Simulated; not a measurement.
# AuW3, r2SCAN: a self-consistent calculation at fixed positions

Program: an electronic-structure code (development build), plane waves with its own PAW datasets. The cell is a crystal's, with a point defect. It was generated, and needn't be a real material.

## Input

Lengths are in Å, energies in eV and positions fractional. Keys for the starting density, mixing and convergence are left out.

```yaml
crystal:
  lattice:
    - [4.475688, 0.144238, 0.023256]
    - [0.144238, 4.210509, -0.165731]
    - [0.023256, -0.165731, 4.530853]
  atoms:
    - { symbol: Au, position: [0.004205, 0.923311, 0.99177] }
    - { symbol: W, position: [0.987218, 0.510148, 0.511094] }
    - { symbol: W, position: [0.535816, 0.004963, 0.457428] }
    - { symbol: W, position: [0.525267, 0.530488, 0.955684] }
kpoints:
  mp_grid: { grid: [4, 4, 4], shift: [0.0, 0.0, 0.5] }
magnetization:
  spin_polarized: false
scf:
  occupations: { method: fermi_dirac, width: 0.0781 }
  lower_state_search: "off"
hamiltonian:
  pseudopotentials: { kind: paw }
  xc: r2scan
basis:
  ecutwfc: 500
```

## Result

- Free energy: -44349.8671 eV per cell, -11087.4668 eV per atom (its zero depends on the PAW datasets)
- Energy extrapolated to zero smearing: -44349.8323 eV per cell
- Valence electrons: 61
- k-points at the start of the run: 32
- Spin: not polarised

Electrons near each atom are the smooth valence density's integral over a sphere (radii in Å: Au 1.40, W 1.40). The spheres may overlap, only waves up to 11 Å⁻¹ are summed, and the values aren't ionic charges.

| Atom | Electrons |
|---|---|
| Au 1 | 17.90 |
| W 2 | 12.03 |
| W 3 | 12.00 |
| W 4 | 12.03 |

Long-wave Fourier components of the smooth valence density, as its integral over the cell times exp(-iG·r), in electrons:

| h k l | d, Å | Re | Im |
|---|---|---|---|
| 0 0 1 | 4.521 | 4.83 | 1.64 |
| 1 0 0 | 4.468 | 5.22 | 4.38 |
| 0 1 0 | 4.195 | 3.36 | 9.02 |
| 1 0 1 | 3.200 | 4.66 | -0.42 |
| 0 1 -1 | 3.199 | 4.69 | 11.1 |
| 1 1 0 | 3.166 | 3.11 | 4.50 |
| 1 0 -1 | 3.155 | 4.45 | -2.59 |
| 0 1 1 | 2.964 | 3.03 | 2.59 |
| 1 -1 0 | 2.961 | 3.24 | -5.06 |
| 1 1 -1 | 2.653 | 26.0 | -2.16 |
| 1 -1 1 | 2.552 | 26.1 | -1.71 |
| 1 1 1 | 2.537 | 25.9 | 4.07 |
| 1 -1 -1 | 2.408 | 22.9 | -7.43 |
| 0 0 2 | 2.260 | 21.5 | 5.19 |

This state isn't known to be the ground state.
